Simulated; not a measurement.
# InNSc3Tl4C4, PBE: a self-consistent calculation at fixed positions

Program: an electronic-structure code (development build), plane waves with its own PAW datasets. The cell is a stack of two films. It was generated, and needn't be a real material.

## Input

Lengths are in Å, energies in eV and positions fractional. Keys for the starting density, mixing and convergence are left out.

```yaml
crystal:
  lattice:
    - [4.248758, -0.007685, 0.017503]
    - [0.010868, -6.006982, 0.012844]
    - [0.06082, -0.031559, 14.858159]
  atoms:
    - { symbol: In, position: [0.485644, 0.901637, 0.178798] }
    - { symbol: "N", position: [0.00193, 0.403229, 0.177242] }
    - { symbol: Sc, position: [0.497476, 0.394299, 0.181016] }
    - { symbol: Sc, position: [0.001838, 0.157516, 0.061061] }
    - { symbol: Sc, position: [0.997938, 0.654783, 0.057866] }
    - { symbol: Tl, position: [0.623921, 0.729077, 0.361309] }
    - { symbol: Tl, position: [0.614348, 0.227757, 0.534629] }
    - { symbol: Tl, position: [0.629925, 0.723025, 0.70123] }
    - { symbol: Tl, position: [0.61891, 0.22282, 0.87206] }
    - { symbol: C, position: [0.104092, 0.226713, 0.358432] }
    - { symbol: C, position: [0.118376, 0.723905, 0.527531] }
    - { symbol: C, position: [0.123591, 0.225456, 0.705366] }
    - { symbol: C, position: [0.108541, 0.726684, 0.876786] }
kpoints:
  mp_grid: { grid: [4, 3, 2], shift: [0.0, 0.5, 0.0] }
magnetization:
  spin_polarized: false
scf:
  occupations: { method: fermi_dirac }
  lower_state_search: "off"
hamiltonian:
  pseudopotentials: { kind: paw }
  xc: pbe
basis:
  ecutwfc: 420
```

## Result

- Free energy: -59145.2093 eV per cell, -4549.6315 eV per atom (its zero depends on the PAW datasets)
- Energy extrapolated to zero smearing: -59144.9373 eV per cell
- Valence electrons: 119
- k-points at the start of the run: 14
- Spin: not polarised

Electrons near each atom are the smooth valence density's integral over a sphere (radii in Å: In 1.40, N 1.02, Sc 1.40, Tl 1.40, C 1.06). The spheres may overlap, only waves up to 11 Å⁻¹ are summed, and the values aren't ionic charges.

| Atom | Electrons |
|---|---|
| In 1 | 11.50 |
| N 2 | 4.74 |
| Sc 3 | 9.69 |
| Sc 4 | 9.48 |
| Sc 5 | 9.43 |
| Tl 6 | 11.12 |
| Tl 7 | 11.07 |
| Tl 8 | 11.07 |
| Tl 9 | 11.10 |
| C 10 | 2.93 |
| C 11 | 2.93 |
| C 12 | 2.94 |
| C 13 | 2.99 |

Long-wave Fourier components of the smooth valence density, as its integral over the cell times exp(-iG·r), in electrons:

| h k l | d, Å | Re | Im |
|---|---|---|---|
| 0 0 1 | 14.858 | 11.9 | -15.0 |
| 0 0 2 | 7.429 | -3.97 | -18.2 |
| 0 1 0 | 6.007 | -2.10 | -1.94 |
| 0 1 1 | 5.577 | 3.50 | -3.04 |
| 0 1 -1 | 5.561 | -3.55 | -7.85 |
| 0 0 3 | 4.953 | -14.0 | -8.04 |
| 0 1 2 | 4.681 | 1.94 | -8.11 |
| 0 1 -2 | 4.661 | 3.56 | -12.2 |
| 1 0 0 | 4.249 | -14.7 | 16.4 |
| 1 0 1 | 4.094 | 8.64 | -4.58 |
| 1 0 -1 | 4.076 | 20.0 | -6.77 |
| 0 1 3 | 3.829 | 12.5 | 21.7 |
| 0 1 -3 | 3.813 | -15.1 | 18.5 |
| 0 0 4 | 3.714 | -13.3 | 3.01 |

This state isn't known to be the ground state.
